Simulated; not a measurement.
# Nb2O6Li2, revPBE: a self-consistent calculation at fixed positions

Program: an electronic-structure code (development build), plane waves with its own PAW datasets. The cell matches entry 1541937 of the Crystallography Open Database, at 0.977 times its volume per atom.

## Input

Lengths are in Å, energies in eV and positions fractional. Keys for the starting density, mixing and convergence are left out.

```yaml
crystal:
  lattice:
    - [2.57204692, 1.48497142, 4.58685504]
    - [-2.57204692, 1.48497142, 4.58685504]
    - [0.0, -2.96994283, 4.58685504]
  atoms:
    - { symbol: Nb, position: [0.0, 0.0, 0.0] }
    - { symbol: Nb, position: [0.5, 0.5, 0.5] }
    - { symbol: O, position: [0.1173, 0.3455, 0.7337] }
    - { symbol: O, position: [0.7337, 0.1173, 0.3455] }
    - { symbol: O, position: [0.3455, 0.7337, 0.1173] }
    - { symbol: O, position: [0.2337, 0.8455, 0.6173] }
    - { symbol: O, position: [0.8455, 0.6173, 0.2337] }
    - { symbol: O, position: [0.6173, 0.2337, 0.8455] }
    - { symbol: Li, position: [0.2758, 0.2758, 0.2758] }
    - { symbol: Li, position: [0.7758, 0.7758, 0.7758] }
kpoints:
  mp_grid: { grid: [4, 4, 4], shift: [0.5, 0.5, 0.5] }
magnetization:
  spin_polarized: false
scf:
  occupations: { method: fermi_dirac }
  lower_state_search: "off"
hamiltonian:
  pseudopotentials: { kind: paw }
  xc: revpbe
basis:
  ecutwfc: 420
```

## Result

- Free energy: -12947.3393 eV per cell, -1294.7339 eV per atom (its zero depends on the PAW datasets)
- Energy extrapolated to zero smearing: -12947.3393 eV per cell
- Valence electrons: 68
- k-points at the start of the run: 10
- Spin: not polarised

Electrons near each atom are the smooth valence density's integral over a sphere (radii in Å: Nb 1.40, O 0.95, Li 1.40). The spheres may overlap, only waves up to 11 Å⁻¹ are summed, and the values aren't ionic charges.

| Atom | Electrons |
|---|---|
| Nb 1 | 12.53 |
| Nb 2 | 12.53 |
| O 3 | 5.83 |
| O 4 | 5.83 |
| O 5 | 5.83 |
| O 6 | 5.83 |
| O 7 | 5.83 |
| O 8 | 5.83 |
| Li 9 | 3.09 |
| Li 10 | 3.09 |

Long-wave Fourier components of the smooth valence density, as its integral over the cell times exp(-iG·r), in electrons:

| h k l | d, Å | Re | Im |
|---|---|---|---|
| 0 1 1 | 3.740 | 17.3 | 2.24 |
| 1 1 0 | 3.740 | 17.3 | 2.24 |
| 1 0 1 | 3.740 | 17.3 | 2.24 |
| 1 1 2 | 2.723 | 10.9 | -4.25 |
| 1 2 1 | 2.723 | 10.9 | -4.25 |
| 2 1 1 | 2.723 | 10.9 | -4.25 |
| 0 1 -1 | 2.572 | 3.42 | 0.00 |
| 1 0 -1 | 2.572 | 3.42 | 0.00 |
| 1 -1 0 | 2.572 | 3.42 | 0.00 |
| 2 2 2 | 2.293 | -9.27 | -10.9 |
| 0 1 2 | 2.243 | 15.3 | 5.42 |
| 0 2 1 | 2.243 | -15.3 | -5.42 |
| 1 0 2 | 2.243 | -15.3 | -5.42 |
| 1 2 0 | 2.243 | 15.3 | 5.42 |

This state isn't known to be the ground state.
